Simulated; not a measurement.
# Zn2S4Br4, r2SCAN: a self-consistent calculation at fixed positions

Program: an electronic-structure code (development build), plane waves with its own PAW datasets. The cell is a known structure type with other elements put in, at an estimated volume, with no exact symmetry. It was generated, and needn't be a real material.

## Input

Lengths are in Å, energies in eV and positions fractional. Keys for the starting density, mixing and convergence are left out.

```yaml
crystal:
  lattice:
    - [-0.01081077, -0.00417526, 6.02463892]
    - [7.185263, -0.0426781, -0.01279064]
    - [3.5592858, 6.40370858, -3.02319971]
  atoms:
    - { symbol: Zn, position: [0.238818, 0.999926, 0.014808] }
    - { symbol: Zn, position: [0.727368, 0.986673, 0.00876] }
    - { symbol: S, position: [0.900237, 0.240832, 0.84207] }
    - { symbol: S, position: [0.120995, 0.736923, 0.188417] }
    - { symbol: S, position: [0.608728, 0.078842, 0.181154] }
    - { symbol: S, position: [0.415452, 0.963176, 0.795633] }
    - { symbol: Br, position: [0.137453, 0.184631, 0.321349] }
    - { symbol: Br, position: [0.87343, 0.818141, 0.699988] }
    - { symbol: Br, position: [0.34695, 0.477609, 0.695418] }
    - { symbol: Br, position: [0.621124, 0.516186, 0.30551] }
kpoints:
  mp_grid: { grid: [4, 3, 3], shift: [0.5, 0.5, 0.5] }
magnetization:
  spin_polarized: false
scf:
  occupations: { method: cold, width: 0.0198 }
  lower_state_search: "off"
hamiltonian:
  pseudopotentials: { kind: paw }
  xc: r2scan
basis:
  ecutwfc: 500
```

## Result

- Free energy: -21441.0763 eV per cell, -2144.1076 eV per atom (its zero depends on the PAW datasets)
- Energy extrapolated to zero smearing: -21441.0760 eV per cell
- Valence electrons: 76
- k-points at the start of the run: 18
- Spin: not polarised

Electrons near each atom are the smooth valence density's integral over a sphere (radii in Å: Zn 1.40, S 1.32, Br 1.40). The spheres may overlap, only waves up to 11 Å⁻¹ are summed, and the values aren't ionic charges.

| Atom | Electrons |
|---|---|
| Zn 1 | 11.76 |
| Zn 2 | 12.01 |
| S 3 | 5.13 |
| S 4 | 5.12 |
| S 5 | 5.18 |
| S 6 | 5.16 |
| Br 7 | 5.80 |
| Br 8 | 5.80 |
| Br 9 | 5.79 |
| Br 10 | 5.81 |

Long-wave Fourier components of the smooth valence density, as its integral over the cell times exp(-iG·r), in electrons:

| h k l | d, Å | Re | Im |
|---|---|---|---|
| 0 0 1 | 6.423 | 21.4 | -1.45 |
| 0 1 0 | 6.303 | 23.8 | -0.57 |
| 0 1 1 | 6.239 | 23.8 | 0.01 |
| 1 0 -1 | 5.457 | 0.04 | 0.86 |
| 1 0 0 | 5.452 | -0.96 | -0.88 |
| 1 -1 -1 | 4.625 | -3.60 | 0.07 |
| 1 1 0 | 4.608 | 0.57 | 1.54 |
| 1 -1 0 | 3.765 | 2.26 | 0.50 |
| 1 1 -1 | 3.760 | 2.32 | 2.09 |
| 1 -1 -2 | 3.741 | 0.04 | -0.86 |
| 1 1 1 | 3.729 | -4.22 | -1.53 |
| 0 1 -1 | 3.698 | 23.9 | 0.59 |
| 0 1 2 | 3.659 | 25.2 | -2.97 |
| 0 2 1 | 3.592 | 5.57 | 0.54 |

This state isn't known to be the ground state.
